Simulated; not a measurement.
# Co2Cl5Br, r2SCAN: a self-consistent calculation at fixed positions

Program: an electronic-structure code (development build), plane waves with its own PAW datasets. The cell is a crystal's, with a point defect. It was generated, and needn't be a real material.

## Input

Lengths are in Å, energies in eV and positions fractional. Keys for the starting density, mixing and convergence are left out.

```yaml
crystal:
  lattice:
    - [2.753448, -2.029457, -5.221052]
    - [-0.134582, 3.494816, -5.290053]
    - [4.080363, 2.021977, 5.39325]
  atoms:
    - { symbol: Co, position: [0.983069, 0.001922, 0.002641], spin: 3.0 }
    - { symbol: Co, position: [0.463809, 0.50704, 0.499133], spin: 3.0 }
    - { symbol: Cl, position: [0.908215, 0.60206, 0.749999] }
    - { symbol: Cl, position: [0.23929, 0.914417, 0.751622] }
    - { symbol: Cl, position: [0.588912, 0.247456, 0.755754] }
    - { symbol: Cl, position: [0.070843, 0.41981, 0.242114] }
    - { symbol: Cl, position: [0.740161, 0.081744, 0.229129] }
    - { symbol: Br, position: [0.402123, 0.765973, 0.247776] }
kpoints:
  mp_grid: { grid: [4, 4, 3], shift: [0.0, 0.5, 0.0] }
magnetization:
  spin_polarized: true
scf:
  occupations: { method: gaussian, width: 0.0193 }
hamiltonian:
  pseudopotentials: { kind: paw }
  xc: r2scan
total_charge: 2
basis:
  ecutwfc: 500
```

## Result

- Free energy: -18481.6890 eV per cell, -2310.2111 eV per atom (its zero depends on the PAW datasets)
- Energy extrapolated to zero smearing: -18481.6888 eV per cell
- Valence electrons: 74
- k-points at the start of the run: 24
- Spin: collinear
- Total spin moment of the cell: about 10.0 μB

Electrons near each atom are the smooth valence density's integral over a sphere (radii in Å: Co 1.39, Cl 1.28, Br 1.40). The spheres may overlap, only waves up to 11 Å⁻¹ are summed, and the values aren't ionic charges. The spin moments are the program's own, from other spheres that don't overlap.

| Atom | Electrons | Spin moment, μB |
|---|---|---|
| Co 1 | 15.77 | 2.96 |
| Co 2 | 15.57 | 2.92 |
| Cl 3 | 5.96 | 0.50 |
| Cl 4 | 5.94 | 0.55 |
| Cl 5 | 5.94 | 0.54 |
| Cl 6 | 5.99 | 0.46 |
| Cl 7 | 5.94 | 0.53 |
| Br 8 | 5.73 | 0.66 |

Long-wave Fourier components of the smooth valence density, as its integral over the cell times exp(-iG·r), in electrons:

| h k l | d, Å | Re | Im |
|---|---|---|---|
| 0 0 1 | 5.858 | 1.41 | 0.11 |
| 1 1 -1 | 5.287 | 0.75 | -1.34 |
| 0 1 0 | 5.154 | 0.90 | 0.78 |
| 1 0 0 | 5.120 | 1.17 | -1.15 |
| 0 1 -1 | 4.714 | 30.1 | -1.16 |
| 1 0 -1 | 4.607 | 28.4 | 5.77 |
| 1 1 0 | 4.536 | 28.0 | 4.79 |
| 1 1 -2 | 3.509 | 25.6 | 3.16 |
| 1 0 1 | 3.381 | 25.3 | 4.19 |
| 0 1 1 | 3.360 | 25.1 | -1.29 |
| 1 2 -1 | 3.167 | 14.9 | 2.81 |
| 2 1 -1 | 3.118 | 13.4 | 7.71 |
| 1 -1 0 | 3.116 | 13.7 | 3.44 |
| 0 1 -2 | 3.006 | -0.05 | 1.61 |

This state isn't known to be the ground state.
